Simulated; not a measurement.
# Li4H4RhIr2CB2Ce, r2SCAN +U: a self-consistent calculation at fixed positions

Program: an electronic-structure code (development build), plane waves with its own PAW datasets. The cell is a stack of two films. It was generated, and needn't be a real material.

## Input

Lengths are in Å, energies in eV and positions fractional. Keys for the starting density, mixing and convergence are left out.

```yaml
crystal:
  lattice:
    - [5.210226, 0.004134, -0.040909]
    - [2.546165, -6.128105, -0.005724]
    - [-0.044483, -0.01306, 5.818501]
  atoms:
    - { symbol: Li, position: [0.725667, 0.504722, 0.383972] }
    - { symbol: Li, position: [0.728275, 0.136977, 0.201916] }
    - { symbol: Li, position: [0.225202, 0.815534, 0.311704] }
    - { symbol: Li, position: [0.767188, 0.772114, 0.042525] }
    - { symbol: H, position: [0.468571, 0.614351, 0.049144] }
    - { symbol: H, position: [0.482717, 0.955432, 0.278531] }
    - { symbol: H, position: [0.027774, 0.292965, 0.196765] }
    - { symbol: H, position: [0.479174, 0.361297, 0.420477] }
    - { symbol: Rh, position: [0.246272, 0.455383, 0.116887] }
    - { symbol: Ir, position: [0.408444, 0.212827, 0.875965] }
    - { symbol: Ir, position: [0.901305, 0.213849, 0.869543] }
    - { symbol: C, position: [0.409162, 0.712863, 0.659824] }
    - { symbol: B, position: [0.538636, 0.429176, 0.658483] }
    - { symbol: B, position: [0.257516, 0.00543, 0.657029] }
    - { symbol: Ce, position: [0.901188, 0.713728, 0.657667] }
kpoints:
  mp_grid: { grid: [4, 3, 3], shift: [0.0, 0.0, 0.5] }
magnetization:
  spin_polarized: false
scf:
  occupations: { method: fermi_dirac }
hamiltonian:
  pseudopotentials: { kind: paw }
  xc: r2scan
  hubbard:
    projectors: all-electron-ortho-atomic
    sites:
      - { species: Ce, l: f, u_eff: 2.21 }
      - { species: Ir, l: d, u_eff: 3.64 }
basis:
  ecutwfc: 500
```

## Result

- Free energy: -38338.4478 eV per cell, -2555.8965 eV per atom (its zero depends on the PAW datasets)
- Energy extrapolated to zero smearing: -38338.3239 eV per cell
- Valence electrons: 89
- k-points at the start of the run: 19
- Spin: not polarised

Electrons near each atom are the smooth valence density's integral over a sphere (radii in Å: Li 1.40, H 0.66, Rh 1.40, Ir 1.40, C 1.06, B 1.15, Ce 1.40). The spheres may overlap, only waves up to 11 Å⁻¹ are summed, and the values aren't ionic charges.

| Atom | Electrons |
|---|---|
| Li 1 | 3.13 |
| Li 2 | 3.24 |
| Li 3 | 2.94 |
| Li 4 | 3.00 |
| H 5 | 0.60 |
| H 6 | 0.58 |
| H 7 | 0.60 |
| H 8 | 0.66 |
| Rh 9 | 16.80 |
| Ir 10 | 16.69 |
| Ir 11 | 16.12 |
| C 12 | 3.73 |
| B 13 | 2.86 |
| B 14 | 2.61 |
| Ce 15 | 9.30 |

Eigenvalues of the Hubbard occupation matrices (for one spin):

- Ir 10 5d: 0.66 0.74 0.82 0.85 0.92
- Ir 11 5d: 0.74 0.76 0.81 0.88 0.92
- Ce 15 4f: 0.01 0.01 0.01 0.03 0.04 0.05 0.38

Long-wave Fourier components of the smooth valence density, as its integral over the cell times exp(-iG·r), in electrons:

| h k l | d, Å | Re | Im |
|---|---|---|---|
| 0 1 0 | 6.130 | -10.5 | -19.6 |
| 0 0 1 | 5.818 | 22.7 | 16.0 |
| 1 0 0 | 4.813 | -0.46 | -8.25 |
| 1 1 0 | 4.777 | -3.49 | 13.5 |
| 0 1 1 | 4.230 | 5.87 | -13.4 |
| 0 1 -1 | 4.210 | -10.8 | -33.4 |
| 1 0 -1 | 3.738 | 7.81 | -9.10 |
| 1 1 -1 | 3.715 | -10.7 | 10.5 |
| 1 0 1 | 3.679 | -7.77 | -6.24 |
| 1 1 1 | 3.670 | 2.05 | 10.7 |
| 1 -1 0 | 3.232 | 3.44 | 5.31 |
| 1 2 0 | 3.199 | 5.14 | -12.4 |
| 0 2 0 | 3.065 | -14.9 | -4.97 |
| 0 0 2 | 2.909 | -4.51 | 1.71 |

This state isn't known to be the ground state.
